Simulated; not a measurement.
# B6Ca2Au2, r2SCANh: a self-consistent calculation at fixed positions

Program: an electronic-structure code (development build), plane waves with its own PAW datasets. The cell is a known structure type with other elements put in, at an estimated volume. It was generated, and needn't be a real material.

## Input

Lengths are in Å, energies in eV and positions fractional. Keys for the starting density, mixing and convergence are left out.

```yaml
crystal:
  lattice:
    - [3.168928, 0.0, 0.0]
    - [1.584464, -5.028563, 0.0]
    - [0.0, 0.0, -7.453455]
  atoms:
    - { symbol: B, position: [0.916, 0.168, 0.75] }
    - { symbol: B, position: [0.084, 0.832, 0.25] }
    - { symbol: Ca, position: [0.2508, 0.4984, 0.75] }
    - { symbol: Ca, position: [0.7492, 0.5016, 0.25] }
    - { symbol: B, position: [0.6245, 0.751, 0.9553] }
    - { symbol: B, position: [0.3755, 0.249, 0.4553] }
    - { symbol: B, position: [0.3755, 0.249, 0.0447] }
    - { symbol: B, position: [0.6245, 0.751, 0.5447] }
    - { symbol: Au, position: [0.0, 0.0, 0.0] }
    - { symbol: Au, position: [0.0, 0.0, 0.5] }
kpoints:
  mp_grid: { grid: [4, 2, 2], shift: [0, 0, 0] }
magnetization:
  spin_polarized: false
scf:
  occupations: { method: fermi_dirac }
hamiltonian:
  pseudopotentials: { kind: paw }
  xc: r2scanh
basis:
  ecutwfc: 500
```

## Result

The hybrid ran on the mesh above. Its free energy and density were then corrected to a 6×4×3 mesh, by adding the change that an r2SCAN run showed between the two meshes.

- Free energy: -30889.4177 eV per cell, -3088.9418 eV per atom (its zero depends on the PAW datasets)
- Valence electrons: 76
- k-points at the start of the run: 12
- Spin: not polarised

Electrons near each atom are the smooth valence density's integral over a sphere (radii in Å: B 1.15, Ca 1.40, Au 1.40). The spheres may overlap, only waves up to 11 Å⁻¹ are summed, and the values aren't ionic charges.

| Atom | Electrons |
|---|---|
| B 1 | 2.94 |
| B 2 | 2.94 |
| Ca 3 | 9.03 |
| Ca 4 | 9.03 |
| B 5 | 2.87 |
| B 6 | 2.87 |
| B 7 | 2.87 |
| B 8 | 2.87 |
| Au 9 | 18.94 |
| Au 10 | 18.94 |

Long-wave Fourier components of the smooth valence density, as its integral over the cell times exp(-iG·r), in electrons:

| h k l | d, Å | Re | Im |
|---|---|---|---|
| 0 1 0 | 5.029 | 17.7 | 0.00 |
| 0 1 1 | 4.169 | 1.34 | 0.00 |
| 0 1 -1 | 4.169 | -1.34 | 0.00 |
| 0 0 2 | 3.727 | 16.3 | 0.00 |
| 1 0 0 | 3.022 | 22.0 | 0.00 |
| 1 1 0 | 3.022 | 22.0 | 0.00 |
| 0 1 2 | 2.994 | 33.2 | 0.00 |
| 0 1 -2 | 2.994 | 33.2 | 0.00 |
| 1 0 1 | 2.801 | 8.33 | 0.00 |
| 1 0 -1 | 2.801 | -8.33 | 0.00 |
| 1 1 1 | 2.801 | -8.34 | 0.00 |
| 1 1 -1 | 2.801 | 8.34 | 0.00 |
| 0 2 0 | 2.514 | 24.3 | 0.00 |
| 0 2 1 | 2.382 | 1.16 | 0.00 |

This state isn't known to be the ground state.
